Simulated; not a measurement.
# Si2Ru2Er, PBE: a self-consistent calculation at fixed positions

Program: an electronic-structure code (development build), plane waves with its own PAW datasets. The cell matches entry 1528010 of the Crystallography Open Database, at 1.014 times its volume per atom.

## Input

Lengths are in Å, energies in eV and positions fractional. Keys for the starting density, mixing and convergence are left out.

```yaml
crystal:
  lattice:
    - [0.0, 4.04467, 0.0]
    - [4.04467, 0.0, 0.0]
    - [2.022335, 2.022335, -4.929254]
  atoms:
    - { symbol: Si, position: [0.378, 0.378, 0.244] }
    - { symbol: Si, position: [0.622, 0.622, 0.756] }
    - { symbol: Ru, position: [0.75, 0.25, 0.5] }
    - { symbol: Ru, position: [0.25, 0.75, 0.5] }
    - { symbol: Er, position: [0.0, 0.0, 0.0] }
kpoints:
  mp_grid: { grid: [5, 5, 4], shift: [0.5, 0.5, 0.5] }
magnetization:
  spin_polarized: false
scf:
  occupations: { method: fermi_dirac }
  lower_state_search: "off"
hamiltonian:
  pseudopotentials: { kind: paw }
  xc: pbe
basis:
  ecutwfc: 420
```

## Result

- Free energy: -25119.0212 eV per cell, -5023.8042 eV per atom (its zero depends on the PAW datasets)
- Energy extrapolated to zero smearing: -25118.7038 eV per cell
- Valence electrons: 62
- k-points at the start of the run: 30
- Spin: not polarised

Electrons near each atom are the smooth valence density's integral over a sphere (radii in Å: Si 1.40, Ru 1.40, Er 1.40). The spheres may overlap, only waves up to 11 Å⁻¹ are summed, and the values aren't ionic charges.

| Atom | Electrons |
|---|---|
| Si 1 | 4.04 |
| Si 2 | 4.04 |
| Ru 3 | 15.49 |
| Ru 4 | 15.49 |
| Er 5 | 20.01 |

Long-wave Fourier components of the smooth valence density, as its integral over the cell times exp(-iG·r), in electrons:

| h k l | d, Å | Re | Im |
|---|---|---|---|
| 0 0 1 | 4.929 | -7.79 | 0.00 |
| 0 1 0 | 3.742 | 13.9 | 0.00 |
| 0 1 1 | 3.742 | 13.9 | 0.00 |
| 1 0 0 | 3.742 | 13.9 | 0.00 |
| 1 0 1 | 3.742 | 13.9 | 0.00 |
| 1 1 1 | 2.860 | -2.51 | 0.00 |
| 1 -1 0 | 2.860 | -2.51 | 0.00 |
| 0 1 2 | 2.550 | 13.8 | 0.00 |
| 0 1 -1 | 2.550 | 13.8 | 0.00 |
| 1 0 2 | 2.550 | 13.8 | 0.00 |
| 1 0 -1 | 2.550 | 13.8 | 0.00 |
| 1 1 0 | 2.474 | 28.3 | 0.00 |
| 1 1 2 | 2.474 | 28.3 | 0.00 |
| 1 -1 1 | 2.474 | 28.3 | 0.00 |

This state isn't known to be the ground state.
